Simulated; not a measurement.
# Pd9Ca2, r2SCAN: a self-consistent calculation at fixed positions

Program: an electronic-structure code (development build), plane waves with its own PAW datasets. The cell is disordered. It was generated, and needn't be a real material.

## Input

Lengths are in Å, energies in eV and positions fractional. Keys for the starting density, mixing and convergence are left out.

```yaml
crystal:
  lattice:
    - [5.588996, 0.005812, 0.299985]
    - [-0.305983, 6.84028, -0.117909]
    - [-0.685948, -0.286927, 5.077561]
  atoms:
    - { symbol: Pd, position: [0.39503, 0.924752, 0.254199] }
    - { symbol: Pd, position: [0.416653, 0.874548, 0.760079] }
    - { symbol: Pd, position: [0.387371, 0.213164, 0.587978] }
    - { symbol: Pd, position: [0.810119, 0.320571, 0.764301] }
    - { symbol: Pd, position: [0.986151, 0.020429, 0.548796] }
    - { symbol: Pd, position: [0.6024, 0.312532, 0.189491] }
    - { symbol: Pd, position: [0.179137, 0.193513, 0.011019] }
    - { symbol: Ca, position: [0.759161, 0.652502, 0.48747] }
    - { symbol: Ca, position: [0.104309, 0.620627, 0.009471] }
    - { symbol: Pd, position: [0.257827, 0.554582, 0.51588] }
    - { symbol: Pd, position: [0.801249, 0.986045, 0.074396] }
kpoints:
  mp_grid: { grid: [3, 3, 4], shift: [0.0, 0.5, 0.5] }
magnetization:
  spin_polarized: false
scf:
  occupations: { method: fermi_dirac }
  lower_state_search: "off"
hamiltonian:
  pseudopotentials: { kind: paw }
  xc: r2scan
basis:
  ecutwfc: 500
```

## Result

- Free energy: -66515.0051 eV per cell, -6046.8186 eV per atom (its zero depends on the PAW datasets)
- Energy extrapolated to zero smearing: -66514.8597 eV per cell
- Valence electrons: 182
- k-points at the start of the run: 18
- Spin: not polarised

Electrons near each atom are the smooth valence density's integral over a sphere (radii in Å: Pd 1.40, Ca 1.40). The spheres may overlap, only waves up to 11 Å⁻¹ are summed, and the values aren't ionic charges.

| Atom | Electrons |
|---|---|
| Pd 1 | 17.50 |
| Pd 2 | 17.49 |
| Pd 3 | 17.57 |
| Pd 4 | 17.48 |
| Pd 5 | 17.38 |
| Pd 6 | 17.38 |
| Pd 7 | 17.47 |
| Ca 8 | 8.63 |
| Ca 9 | 8.64 |
| Pd 10 | 17.40 |
| Pd 11 | 17.43 |

Long-wave Fourier components of the smooth valence density, as its integral over the cell times exp(-iG·r), in electrons:

| h k l | d, Å | Re | Im |
|---|---|---|---|
| 0 1 0 | 6.824 | 28.3 | -24.5 |
| 1 0 0 | 5.572 | -11.3 | -14.2 |
| 0 0 1 | 5.102 | -6.33 | 6.18 |
| 1 -1 0 | 4.426 | -11.1 | -0.33 |
| 0 1 -1 | 4.233 | 6.70 | -4.80 |
| 1 1 0 | 4.214 | 6.91 | -1.99 |
| 0 1 1 | 3.954 | 15.7 | -14.8 |
| 1 0 -1 | 3.930 | 2.76 | 2.42 |
| 1 0 1 | 3.615 | 11.0 | 22.0 |
| 1 1 -1 | 3.434 | -21.8 | -4.57 |
| 0 2 0 | 3.412 | 2.27 | 7.20 |
| 1 -1 -1 | 3.378 | -2.25 | 11.5 |
| 1 -1 1 | 3.310 | -16.7 | -0.95 |
| 1 1 1 | 3.091 | 10.1 | -5.77 |

This state isn't known to be the ground state.
